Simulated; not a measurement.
# FeF6Rb2K, r2SCAN +U: a self-consistent calculation at fixed positions

Program: an electronic-structure code (development build), plane waves with its own PAW datasets. The cell is a slab in vacuum. It was generated, and needn't be a real material.

## Input

Lengths are in Å, energies in eV and positions fractional. Keys for the starting density, mixing and convergence are left out.

```yaml
crystal:
  lattice:
    - [6.384033, 0.0, 0.0]
    - [-0.389561, 6.356294, 0.0]
    - [0.0, 0.0, 11.975732]
  atoms:
    - { symbol: Fe, position: [0.889126, 0.901473, 0.076345] }
    - { symbol: F, position: [0.891927, 0.901467, 0.233571] }
    - { symbol: F, position: [0.092442, 0.12245, 0.082707] }
    - { symbol: F, position: [0.372436, 0.408974, 0.275272] }
    - { symbol: F, position: [0.669741, 0.682643, 0.076733] }
    - { symbol: F, position: [0.681724, 0.116073, 0.082037] }
    - { symbol: F, position: [0.096395, 0.654522, 0.084435] }
    - { symbol: Rb, position: [0.873843, 0.38087, 0.251258] }
    - { symbol: Rb, position: [0.349399, 0.908373, 0.260883] }
    - { symbol: K, position: [0.405065, 0.402727, 0.07548] }
kpoints:
  mp_grid: { grid: [3, 3, 1], shift: [0.5, 0.5, 0.0] }
magnetization:
  spin_polarized: true
scf:
  occupations: { method: gaussian, width: 0.1267 }
hamiltonian:
  pseudopotentials: { kind: paw }
  xc: r2scan
  hubbard: { projectors: atomic, sites: [{ species: Fe, l: d, u_eff: 1.36 }] }
basis:
  ecutwfc: 500
```

## Result

- Free energy: -17451.4453 eV per cell, -1745.1445 eV per atom (its zero depends on the PAW datasets)
- Energy extrapolated to zero smearing: -17451.4453 eV per cell
- Valence electrons: 85
- k-points at the start of the run: 5
- Spin: collinear
- Total spin moment of the cell: about 5.0 μB

Electrons near each atom are the smooth valence density's integral over a sphere (radii in Å: Fe 1.40, F 0.96, Rb 1.40, K 1.40). The spheres may overlap, only waves up to 11 Å⁻¹ are summed, and the values aren't ionic charges. The spin moments are the program's own, from other spheres that don't overlap.

| Atom | Electrons | Spin moment, μB |
|---|---|---|
| Fe 1 | 15.73 | 3.90 |
| F 2 | 6.73 | 0.16 |
| F 3 | 6.74 | 0.12 |
| F 4 | 6.68 | 0.00 |
| F 5 | 6.73 | 0.11 |
| F 6 | 6.72 | 0.12 |
| F 7 | 6.69 | 0.09 |
| Rb 8 | 7.44 | 0.00 |
| Rb 9 | 7.43 | 0.00 |
| K 10 | 7.91 | 0.00 |

Eigenvalues of the Hubbard occupation matrices (spin up; spin down):

- Fe 1 3d: 0.99 0.99 0.99 0.99 0.99; 0.12 0.15 0.15 0.27 0.34

Long-wave Fourier components of the smooth valence density, as its integral over the cell times exp(-iG·r), in electrons:

| h k l | d, Å | Re | Im |
|---|---|---|---|
| 0 0 1 | 11.976 | 44.7 | -55.4 |
| 1 0 0 | 6.372 | 11.0 | 7.90 |
| 0 1 0 | 6.356 | 8.99 | 5.62 |
| 0 0 2 | 5.988 | -0.80 | -38.9 |
| 1 0 1 | 5.625 | 12.8 | 3.66 |
| 1 0 -1 | 5.625 | 7.06 | 16.0 |
| 0 1 1 | 5.614 | 10.8 | 1.89 |
| 0 1 -1 | 5.614 | 6.42 | 11.0 |
| 1 -1 0 | 4.644 | 21.6 | 2.34 |
| 1 1 0 | 4.369 | 7.58 | 20.4 |
| 1 0 2 | 4.364 | 13.4 | -4.74 |
| 1 0 -2 | 4.364 | -6.78 | 17.2 |
| 0 1 2 | 4.359 | 10.4 | -5.12 |
| 0 1 -2 | 4.359 | -2.66 | 13.3 |

This state isn't known to be the ground state.
